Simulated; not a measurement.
# SmCu5Ni4As4, PBE: a self-consistent calculation at fixed positions

Program: an electronic-structure code (development build), plane waves with its own PAW datasets. The cell is a stack of two films. It was generated, and needn't be a real material.

## Input

Lengths are in Å, energies in eV and positions fractional. Keys for the starting density, mixing and convergence are left out.

```yaml
crystal:
  lattice:
    - [5.043475, 0.102837, 0.088863]
    - [-0.077517, -3.823164, 0.025452]
    - [0.200305, -0.076111, 11.384989]
  atoms:
    - { symbol: Sm, position: [0.931328, 0.296171, 0.049956] }
    - { symbol: Cu, position: [0.375747, 0.300941, 0.205113] }
    - { symbol: Cu, position: [0.864773, 0.27478, 0.345591] }
    - { symbol: Cu, position: [0.633823, 0.80175, 0.277006] }
    - { symbol: Cu, position: [0.34707, 0.782897, 0.067439] }
    - { symbol: Cu, position: [0.161551, 0.819892, 0.298554] }
    - { symbol: Ni, position: [0.748236, 0.674977, 0.492653] }
    - { symbol: Ni, position: [0.772651, 0.252438, 0.74056] }
    - { symbol: Ni, position: [0.288693, 0.736069, 0.502025] }
    - { symbol: Ni, position: [0.261365, 0.125915, 0.7309] }
    - { symbol: As, position: [0.071075, 0.21529, 0.57148] }
    - { symbol: As, position: [0.037402, 0.732115, 0.830095] }
    - { symbol: As, position: [0.604073, 0.773355, 0.679196] }
    - { symbol: As, position: [0.539569, 0.180813, 0.922459] }
kpoints:
  mp_grid: { grid: [4, 5, 2], shift: [0.5, 0.5, 0.0] }
magnetization:
  spin_polarized: false
scf:
  occupations: { method: fermi_dirac }
  lower_state_search: "off"
hamiltonian:
  pseudopotentials: { kind: paw }
  xc: pbe
basis:
  ecutwfc: 420
```

## Result

- Free energy: -84148.3322 eV per cell, -6010.5952 eV per atom (its zero depends on the PAW datasets)
- Energy extrapolated to zero smearing: -84147.8474 eV per cell
- Valence electrons: 243
- k-points at the start of the run: 20
- Spin: not polarised

Electrons near each atom are the smooth valence density's integral over a sphere (radii in Å: Sm 1.40, Cu 1.40, Ni 1.38, As 1.40). The spheres may overlap, only waves up to 11 Å⁻¹ are summed, and the values aren't ionic charges.

| Atom | Electrons |
|---|---|
| Sm 1 | 13.81 |
| Cu 2 | 18.67 |
| Cu 3 | 18.62 |
| Cu 4 | 18.69 |
| Cu 5 | 18.59 |
| Cu 6 | 18.66 |
| Ni 7 | 17.70 |
| Ni 8 | 18.31 |
| Ni 9 | 17.72 |
| Ni 10 | 18.27 |
| As 11 | 14.42 |
| As 12 | 14.20 |
| As 13 | 14.51 |
| As 14 | 14.21 |

Long-wave Fourier components of the smooth valence density, as its integral over the cell times exp(-iG·r), in electrons:

| h k l | d, Å | Re | Im |
|---|---|---|---|
| 0 0 1 | 11.379 | -20.5 | -8.29 |
| 0 0 2 | 5.689 | -28.9 | -1.19 |
| 1 0 0 | 5.038 | -3.36 | -7.05 |
| 1 0 1 | 4.669 | -24.3 | -5.15 |
| 1 0 -1 | 4.547 | -6.71 | -20.2 |
| 1 0 2 | 3.840 | -17.1 | 13.4 |
| 0 1 0 | 3.821 | 14.6 | 7.87 |
| 0 0 3 | 3.793 | 11.5 | -4.12 |
| 1 0 -2 | 3.707 | 28.1 | -21.8 |
| 0 1 1 | 3.638 | 24.4 | -12.7 |
| 0 1 -1 | 3.606 | -15.0 | -30.6 |
| 0 1 2 | 3.193 | -24.6 | 23.3 |
| 0 1 -2 | 3.151 | -12.2 | 20.0 |
| 1 -1 0 | 3.106 | -23.6 | 3.21 |

This state isn't known to be the ground state.
